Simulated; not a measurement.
# Rb3F6Zn, revPBE0: a self-consistent calculation at fixed positions

Program: an electronic-structure code (development build), plane waves with its own PAW datasets. The cell is a known structure type with other elements put in, then strained and with its atoms displaced. It was generated, and needn't be a real material.

## Input

Lengths are in Å, energies in eV and positions fractional. Keys for the starting density, mixing and convergence are left out.

```yaml
crystal:
  lattice:
    - [0.086259, 6.531027, -0.060163]
    - [6.562229, 0.086259, -0.04972]
    - [3.360144, 3.352084, -4.685714]
  atoms:
    - { symbol: Rb, position: [0.499665, 0.493202, 0.982252] }
    - { symbol: F, position: [0.226566, 0.197672, 0.594117] }
    - { symbol: F, position: [0.789894, 0.802799, 0.448615] }
    - { symbol: Rb, position: [0.76027, 0.287905, 0.476321] }
    - { symbol: Rb, position: [0.272213, 0.746564, 0.48614] }
    - { symbol: F, position: [0.952464, 0.262189, 0.044787] }
    - { symbol: F, position: [0.316557, 0.008961, 0.994851] }
    - { symbol: F, position: [0.988838, 0.675781, 0.008005] }
    - { symbol: F, position: [0.696414, 0.984276, 0.035605] }
    - { symbol: Zn, position: [0.977954, 0.031518, 0.958978] }
kpoints:
  mp_grid: { grid: [2, 2, 3], shift: [0, 0, 0] }
magnetization:
  spin_polarized: false
scf:
  occupations: { method: fermi_dirac }
hamiltonian:
  pseudopotentials: { kind: paw }
  xc: revpbe0
basis:
  ecutwfc: 420
```

## Result

The hybrid ran on the mesh above. Its free energy and density were then corrected to a 4×4×4 mesh, by adding the change that a revPBE run showed between the two meshes.

- Free energy: -18001.4228 eV per cell, -1800.1423 eV per atom (its zero depends on the PAW datasets)
- Valence electrons: 81
- k-points at the start of the run: 8
- Spin: not polarised

Electrons near each atom are the smooth valence density's integral over a sphere (radii in Å: Rb 1.40, F 0.96, Zn 1.40). The spheres may overlap, only waves up to 11 Å⁻¹ are summed, and the values aren't ionic charges.

| Atom | Electrons |
|---|---|
| Rb 1 | 7.47 |
| F 2 | 6.81 |
| F 3 | 6.70 |
| Rb 4 | 7.52 |
| Rb 5 | 7.50 |
| F 6 | 6.72 |
| F 7 | 6.63 |
| F 8 | 6.69 |
| F 9 | 6.85 |
| Zn 10 | 13.07 |

Long-wave Fourier components of the smooth valence density, as its integral over the cell times exp(-iG·r), in electrons:

| h k l | d, Å | Re | Im |
|---|---|---|---|
| 0 1 1 | 5.391 | 14.8 | -1.80 |
| 1 0 1 | 5.382 | 17.2 | 3.13 |
| 0 1 0 | 5.315 | 15.7 | -2.43 |
| 1 0 0 | 5.290 | 13.7 | 3.93 |
| 1 1 1 | 4.689 | 8.59 | 1.33 |
| 0 0 1 | 4.630 | 17.2 | -0.04 |
| 1 -1 0 | 4.568 | 7.37 | 2.45 |
| 1 1 2 | 3.334 | 4.82 | 9.01 |
| 0 2 1 | 3.280 | 36.2 | -5.41 |
| 2 0 1 | 3.264 | 34.7 | 5.41 |
| 1 1 0 | 3.256 | 5.39 | -2.20 |
| 1 -1 1 | 3.256 | 6.19 | 8.83 |
| 1 -1 -1 | 3.248 | 0.96 | -2.97 |
| 1 2 2 | 2.839 | -7.82 | -0.67 |

This state isn't known to be the ground state.
